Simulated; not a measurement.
# O6CaBa2, r2SCAN: a self-consistent calculation at fixed positions

Program: an electronic-structure code (development build), plane waves with its own PAW datasets. The cell is a crystal's, with a point defect. It was generated, and needn't be a real material.

## Input

Lengths are in Å, energies in eV and positions fractional. Keys for the starting density, mixing and convergence are left out.

```yaml
crystal:
  lattice:
    - [0.00204, 6.131088, 0.003684]
    - [6.123482, 0.00204, -0.005592]
    - [3.06672, 3.063956, -4.348323]
  atoms:
    - { symbol: O, position: [0.27761, 0.178169, 0.996897] }
    - { symbol: O, position: [0.21449, 0.739704, 0.998403] }
    - { symbol: O, position: [0.742128, 0.804863, 0.971404] }
    - { symbol: O, position: [0.777503, 0.271199, 0.001908] }
    - { symbol: Ca, position: [0.531756, 0.482072, 0.980241] }
    - { symbol: Ba, position: [0.791274, 0.275454, 0.48677] }
    - { symbol: Ba, position: [0.289775, 0.768769, 0.487334] }
    - { symbol: O, position: [0.209114, 0.22084, 0.556013] }
    - { symbol: O, position: [0.77894, 0.773023, 0.460502] }
kpoints:
  mp_grid: { grid: [4, 4, 4], shift: [0.0, 0.5, 0.5] }
magnetization:
  spin_polarized: false
scf:
  occupations: { method: fermi_dirac }
  lower_state_search: "off"
hamiltonian:
  pseudopotentials: { kind: paw }
  xc: r2scan
total_charge: 2
basis:
  ecutwfc: 500
```

## Result

- Free energy: -17162.3091 eV per cell, -1906.9232 eV per atom (its zero depends on the PAW datasets)
- Energy extrapolated to zero smearing: -17161.9577 eV per cell
- Valence electrons: 64
- k-points at the start of the run: 32
- Spin: not polarised

Electrons near each atom are the smooth valence density's integral over a sphere (radii in Å: O 0.95, Ca 1.40, Ba 1.40). The spheres may overlap, only waves up to 11 Å⁻¹ are summed, and the values aren't ionic charges.

| Atom | Electrons |
|---|---|
| O 1 | 5.21 |
| O 2 | 5.19 |
| O 3 | 5.23 |
| O 4 | 5.32 |
| Ca 5 | 8.76 |
| Ba 6 | 7.24 |
| Ba 7 | 7.22 |
| O 8 | 5.18 |
| O 9 | 5.23 |

Long-wave Fourier components of the smooth valence density, as its integral over the cell times exp(-iG·r), in electrons:

| h k l | d, Å | Re | Im |
|---|---|---|---|
| 1 0 0 | 5.013 | -4.12 | 1.83 |
| 0 1 1 | 5.011 | -3.54 | -1.37 |
| 1 0 1 | 5.008 | -6.59 | 0.58 |
| 0 1 0 | 5.002 | -2.92 | -0.55 |
| 0 0 1 | 4.347 | 6.74 | 1.52 |
| 1 1 1 | 4.334 | 6.63 | 2.73 |
| 1 -1 0 | 4.331 | 4.65 | -2.37 |
| 1 -1 -1 | 3.072 | 3.03 | -6.66 |
| 1 1 2 | 3.070 | 3.90 | -2.08 |
| 1 1 0 | 3.069 | 4.13 | -3.71 |
| 2 0 1 | 3.066 | 4.26 | -4.50 |
| 1 -1 1 | 3.065 | 2.79 | -1.65 |
| 0 2 1 | 3.062 | 6.02 | -0.30 |
| 0 1 2 | 2.622 | -7.23 | -1.05 |

This state isn't known to be the ground state.
